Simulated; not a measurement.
# Cd2Er4S8, PBE: a self-consistent calculation at fixed positions

Program: an electronic-structure code (development build), plane waves with its own PAW datasets. The cell is strained, with displaced atoms. It was generated, and needn't be a real material.

## Input

Lengths are in Å, energies in eV and positions fractional. Keys for the starting density, mixing and convergence are left out.

```yaml
crystal:
  lattice:
    - [-0.011121, 5.458733, 5.216899]
    - [5.794743, -0.267251, 5.473029]
    - [5.668518, 5.588639, -0.141027]
  atoms:
    - { symbol: Cd, position: [0.118838, 0.106459, 0.084532] }
    - { symbol: Cd, position: [0.898361, 0.85663, 0.833385] }
    - { symbol: Er, position: [0.446401, 0.493444, 0.540484] }
    - { symbol: Er, position: [0.995494, 0.530781, 0.457514] }
    - { symbol: Er, position: [0.470858, 0.487229, 0.0262] }
    - { symbol: Er, position: [0.508484, 0.992871, 0.467618] }
    - { symbol: S, position: [0.269369, 0.26281, 0.222654] }
    - { symbol: S, position: [0.308876, 0.781381, 0.706063] }
    - { symbol: S, position: [0.222917, 0.232367, 0.757997] }
    - { symbol: S, position: [0.704554, 0.277121, 0.728754] }
    - { symbol: S, position: [0.780188, 0.223204, 0.242966] }
    - { symbol: S, position: [0.745521, 0.750148, 0.702444] }
    - { symbol: S, position: [0.25406, 0.721066, 0.231022] }
    - { symbol: S, position: [0.733222, 0.773646, 0.3006] }
kpoints:
  mp_grid: { grid: [3, 3, 3], shift: [0.5, 0.0, 0.0] }
magnetization:
  spin_polarized: false
scf:
  occupations: { method: fermi_dirac }
  lower_state_search: "off"
hamiltonian:
  pseudopotentials: { kind: paw }
  xc: pbe
basis:
  ecutwfc: 420
```

## Result

- Free energy: -72084.1146 eV per cell, -5148.8653 eV per atom (its zero depends on the PAW datasets)
- Energy extrapolated to zero smearing: -72083.0135 eV per cell
- Valence electrons: 176
- k-points at the start of the run: 14
- Spin: not polarised

Electrons near each atom are the smooth valence density's integral over a sphere (radii in Å: Cd 1.40, Er 1.40, S 1.32). The spheres may overlap, only waves up to 11 Å⁻¹ are summed, and the values aren't ionic charges.

| Atom | Electrons |
|---|---|
| Cd 1 | 19.15 |
| Cd 2 | 18.57 |
| Er 3 | 19.98 |
| Er 4 | 20.14 |
| Er 5 | 20.13 |
| Er 6 | 20.43 |
| S 7 | 5.46 |
| S 8 | 5.53 |
| S 9 | 5.55 |
| S 10 | 5.28 |
| S 11 | 5.44 |
| S 12 | 5.36 |
| S 13 | 5.50 |
| S 14 | 5.56 |

Long-wave Fourier components of the smooth valence density, as its integral over the cell times exp(-iG·r), in electrons:

| h k l | d, Å | Re | Im |
|---|---|---|---|
| 0 1 0 | 6.716 | -12.5 | 5.10 |
| 0 0 1 | 6.523 | -16.5 | -1.05 |
| 1 0 0 | 6.308 | -12.9 | -9.69 |
| 1 1 1 | 6.297 | 23.3 | -2.05 |
| 0 1 1 | 5.735 | -0.35 | -9.74 |
| 1 0 1 | 5.645 | 4.03 | -6.77 |
| 1 1 0 | 5.404 | 0.90 | 13.6 |
| 1 -1 0 | 4.070 | 31.1 | 1.68 |
| 0 1 -1 | 4.051 | 28.7 | -12.4 |
| 1 1 2 | 3.978 | -24.8 | -35.1 |
| 1 2 1 | 3.972 | -27.9 | -3.27 |
| 1 0 -1 | 3.896 | 28.2 | -7.45 |
| 2 1 1 | 3.772 | -30.0 | -10.9 |
| 0 2 1 | 3.500 | -49.6 | -10.7 |

This state isn't known to be the ground state.
